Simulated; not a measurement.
# CsTeAg5Se2, PBE: a self-consistent calculation at fixed positions

Program: an electronic-structure code (development build), plane waves with its own PAW datasets. The cell is a known structure type with other elements put in, at an estimated volume. It was generated, and needn't be a real material.

## Input

Lengths are in Å, energies in eV and positions fractional. Keys for the starting density, mixing and convergence are left out.

```yaml
crystal:
  lattice:
    - [4.368406, 0.0, 0.0]
    - [0.0, 4.368406, 0.0]
    - [0.0, 0.0, 11.447428]
  atoms:
    - { symbol: Cs, position: [0.5, 0.5, 0.5] }
    - { symbol: Te, position: [0.5, 0.5, 0.0] }
    - { symbol: Ag, position: [0.0, 0.0, 0.0] }
    - { symbol: Ag, position: [0.0, 0.5, 0.1962] }
    - { symbol: Ag, position: [0.5, 0.0, 0.1962] }
    - { symbol: Ag, position: [0.0, 0.5, 0.8038] }
    - { symbol: Ag, position: [0.5, 0.0, 0.8038] }
    - { symbol: Se, position: [0.0, 0.0, 0.32073] }
    - { symbol: Se, position: [0.0, 0.0, 0.67927] }
kpoints:
  mp_grid: { grid: [4, 4, 2], shift: [0.5, 0.5, 0.5] }
magnetization:
  spin_polarized: false
scf:
  occupations: { method: fermi_dirac }
  lower_state_search: "off"
hamiltonian:
  pseudopotentials: { kind: paw }
  xc: pbe
basis:
  ecutwfc: 420
```

## Result

- Free energy: -61544.5176 eV per cell, -6838.2797 eV per atom (its zero depends on the PAW datasets)
- Energy extrapolated to zero smearing: -61544.5169 eV per cell
- Valence electrons: 152
- k-points at the start of the run: 3
- Spin: not polarised

Electrons near each atom are the smooth valence density's integral over a sphere (radii in Å: Cs 1.40, Te 1.40, Ag 1.40, Se 1.40). The spheres may overlap, only waves up to 11 Å⁻¹ are summed, and the values aren't ionic charges.

| Atom | Electrons |
|---|---|
| Cs 1 | 6.74 |
| Te 2 | 14.03 |
| Ag 3 | 17.94 |
| Ag 4 | 18.05 |
| Ag 5 | 18.05 |
| Ag 6 | 18.05 |
| Ag 7 | 18.05 |
| Se 8 | 15.09 |
| Se 9 | 15.09 |

Long-wave Fourier components of the smooth valence density, as its integral over the cell times exp(-iG·r), in electrons:

| h k l | d, Å | Re | Im |
|---|---|---|---|
| 0 0 1 | 11.447 | 36.6 | 0.00 |
| 0 0 2 | 5.724 | -33.7 | 0.00 |
| 0 1 0 | 4.368 | 24.6 | 0.00 |
| 1 0 0 | 4.368 | 24.6 | 0.00 |
| 0 1 1 | 4.081 | -2.92 | 0.00 |
| 0 1 -1 | 4.081 | -2.92 | 0.00 |
| 1 0 1 | 4.081 | -2.92 | 0.00 |
| 1 0 -1 | 4.081 | -2.92 | 0.00 |
| 0 0 3 | 3.816 | -3.84 | 0.00 |
| 0 1 2 | 3.473 | -15.4 | 0.00 |
| 0 1 -2 | 3.473 | -15.4 | 0.00 |
| 1 0 2 | 3.473 | -15.4 | 0.00 |
| 1 0 -2 | 3.473 | -15.4 | 0.00 |
| 1 1 0 | 3.089 | -3.74 | 0.00 |

This state isn't known to be the ground state.
